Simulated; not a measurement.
# S4Rb4Mn2, r2SCAN: a self-consistent calculation at fixed positions

Program: an electronic-structure code (development build), plane waves with its own PAW datasets. The cell is strained, with displaced atoms. It was generated, and needn't be a real material.

## Input

Lengths are in Å, energies in eV and positions fractional. Keys for the starting density, mixing and convergence are left out.

```yaml
crystal:
  lattice:
    - [-0.004402, 0.010999, 6.209489]
    - [6.97063, 0.010375, -0.004979]
    - [3.497091, 6.469916, -3.095755]
  atoms:
    - { symbol: S, position: [0.893791, 0.274937, 0.812545] }
    - { symbol: S, position: [0.113362, 0.708503, 0.200579] }
    - { symbol: S, position: [0.591961, 0.083037, 0.200881] }
    - { symbol: S, position: [0.393334, 0.922414, 0.78801] }
    - { symbol: Rb, position: [0.150533, 0.20592, 0.296633] }
    - { symbol: Rb, position: [0.841272, 0.812128, 0.689479] }
    - { symbol: Rb, position: [0.348039, 0.492931, 0.699504] }
    - { symbol: Rb, position: [0.663938, 0.511181, 0.295092] }
    - { symbol: Mn, position: [0.254197, 0.006915, 0.006489] }
    - { symbol: Mn, position: [0.762975, 0.988802, 0.009819] }
kpoints:
  mp_grid: { grid: [3, 3, 3], shift: [0.0, 0.5, 0.0] }
magnetization:
  spin_polarized: false
scf:
  occupations: { method: fermi_dirac }
  lower_state_search: "off"
hamiltonian:
  pseudopotentials: { kind: paw }
  xc: r2scan
basis:
  ecutwfc: 500
```

## Result

- Free energy: -24549.6292 eV per cell, -2454.9629 eV per atom (its zero depends on the PAW datasets)
- Energy extrapolated to zero smearing: -24549.4222 eV per cell
- Valence electrons: 90
- k-points at the start of the run: 14
- Spin: not polarised

Electrons near each atom are the smooth valence density's integral over a sphere (radii in Å: S 1.32, Rb 1.40, Mn 1.40). The spheres may overlap, only waves up to 11 Å⁻¹ are summed, and the values aren't ionic charges.

| Atom | Electrons |
|---|---|
| S 1 | 5.37 |
| S 2 | 5.36 |
| S 3 | 5.37 |
| S 4 | 5.31 |
| Rb 5 | 7.49 |
| Rb 6 | 7.48 |
| Rb 7 | 7.48 |
| Rb 8 | 7.48 |
| Mn 9 | 14.42 |
| Mn 10 | 14.38 |

Long-wave Fourier components of the smooth valence density, as its integral over the cell times exp(-iG·r), in electrons:

| h k l | d, Å | Re | Im |
|---|---|---|---|
| 0 0 1 | 6.470 | 24.6 | -1.71 |
| 0 1 1 | 6.144 | 24.0 | -0.74 |
| 0 1 0 | 6.129 | 24.3 | 0.03 |
| 1 0 0 | 5.606 | 0.56 | -0.14 |
| 1 0 -1 | 5.591 | 0.65 | 0.45 |
| 1 -1 -1 | 4.640 | 1.58 | -0.77 |
| 1 1 0 | 4.633 | -1.66 | -0.05 |
| 1 1 1 | 3.775 | -3.87 | 0.58 |
| 1 -1 0 | 3.772 | 5.41 | 0.55 |
| 1 -1 -2 | 3.769 | -1.61 | 0.71 |
| 1 1 -1 | 3.759 | 4.17 | -1.57 |
| 0 1 2 | 3.673 | 32.9 | -2.38 |
| 0 1 -1 | 3.663 | 31.3 | -0.32 |
| 1 0 1 | 3.549 | 0.93 | -0.65 |

This state isn't known to be the ground state.
